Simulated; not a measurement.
# Er6P8, r2SCAN: a self-consistent calculation at fixed positions

Program: an electronic-structure code (development build), plane waves with its own PAW datasets. The cell is a known structure type with other elements put in, at an estimated volume. It was generated, and needn't be a real material.

## Input

Lengths are in Å, energies in eV and positions fractional. Keys for the starting density, mixing and convergence are left out.

```yaml
crystal:
  lattice:
    - [0.0, 8.20278, 2.754905]
    - [0.0, 0.0, 5.50981]
    - [6.745628, 0.0, -2.754905]
  atoms:
    - { symbol: Er, position: [0.16458, 0.15907, 0.49624] }
    - { symbol: Er, position: [0.83542, 0.82741, 0.50376] }
    - { symbol: Er, position: [0.66458, 0.91283, 0.00376] }
    - { symbol: Er, position: [0.33542, 0.57365, 0.99624] }
    - { symbol: P, position: [0.9998, 0.8393, 0.1652] }
    - { symbol: P, position: [0.0002, 0.6739, 0.8348] }
    - { symbol: P, position: [0.4998, 0.9241, 0.3348] }
    - { symbol: P, position: [0.5002, 0.0891, 0.6652] }
    - { symbol: P, position: [0.8456, 0.425, 0.6798] }
    - { symbol: P, position: [0.1544, 0.5908, 0.3202] }
    - { symbol: P, position: [0.3456, 0.9952, 0.8202] }
    - { symbol: P, position: [0.6544, 0.5206, 0.1798] }
    - { symbol: Er, position: [0.0, 0.25, 0.0] }
    - { symbol: Er, position: [0.5, 0.5, 0.5] }
kpoints:
  mp_grid: { grid: [3, 4, 3], shift: [0.5, 0.5, 0.5] }
magnetization:
  spin_polarized: false
scf:
  occupations: { method: fermi_dirac, width: 0.1282 }
  lower_state_search: standard
hamiltonian:
  pseudopotentials: { kind: paw }
  xc: r2scan
basis:
  ecutwfc: 500
```

## Result

- Free energy: -78671.3603 eV per cell, -5619.3829 eV per atom (its zero depends on the PAW datasets)
- Energy extrapolated to zero smearing: -78669.8537 eV per cell
- Valence electrons: 172
- k-points at the start of the run: 18
- Spin: not polarised

Electrons near each atom are the smooth valence density's integral over a sphere (radii in Å: Er 1.40, P 1.39). The spheres may overlap, only waves up to 11 Å⁻¹ are summed, and the values aren't ionic charges.

| Atom | Electrons |
|---|---|
| Er 1 | 20.00 |
| Er 2 | 20.00 |
| Er 3 | 20.00 |
| Er 4 | 20.00 |
| P 5 | 4.93 |
| P 6 | 4.93 |
| P 7 | 4.93 |
| P 8 | 4.93 |
| P 9 | 4.76 |
| P 10 | 4.76 |
| P 11 | 4.76 |
| P 12 | 4.76 |
| Er 13 | 20.00 |
| Er 14 | 20.00 |

Long-wave Fourier components of the smooth valence density, as its integral over the cell times exp(-iG·r), in electrons:

| h k l | d, Å | Re | Im |
|---|---|---|---|
| 1 0 1 | 5.210 | 2.89 | 0.00 |
| 1 0 -1 | 5.210 | 2.89 | 0.00 |
| 0 1 0 | 4.871 | -0.44 | 6.72 |
| 0 1 -1 | 4.871 | -6.72 | -0.44 |
| 1 1 0 | 4.871 | -6.72 | -0.44 |
| 1 1 -1 | 4.871 | -0.44 | 6.72 |
| 2 0 0 | 4.101 | 8.91 | 0.00 |
| 1 -1 0 | 3.730 | 41.8 | 38.7 |
| 1 -1 1 | 3.730 | -38.7 | 41.8 |
| 2 1 0 | 3.730 | -38.7 | -41.8 |
| 2 1 -1 | 3.730 | 41.8 | -38.7 |
| 2 0 1 | 3.505 | -9.35 | 0.00 |
| 2 0 -1 | 3.505 | 9.35 | 0.00 |
| 0 1 1 | 3.408 | 2.48 | 2.24 |

This state isn't known to be the ground state.
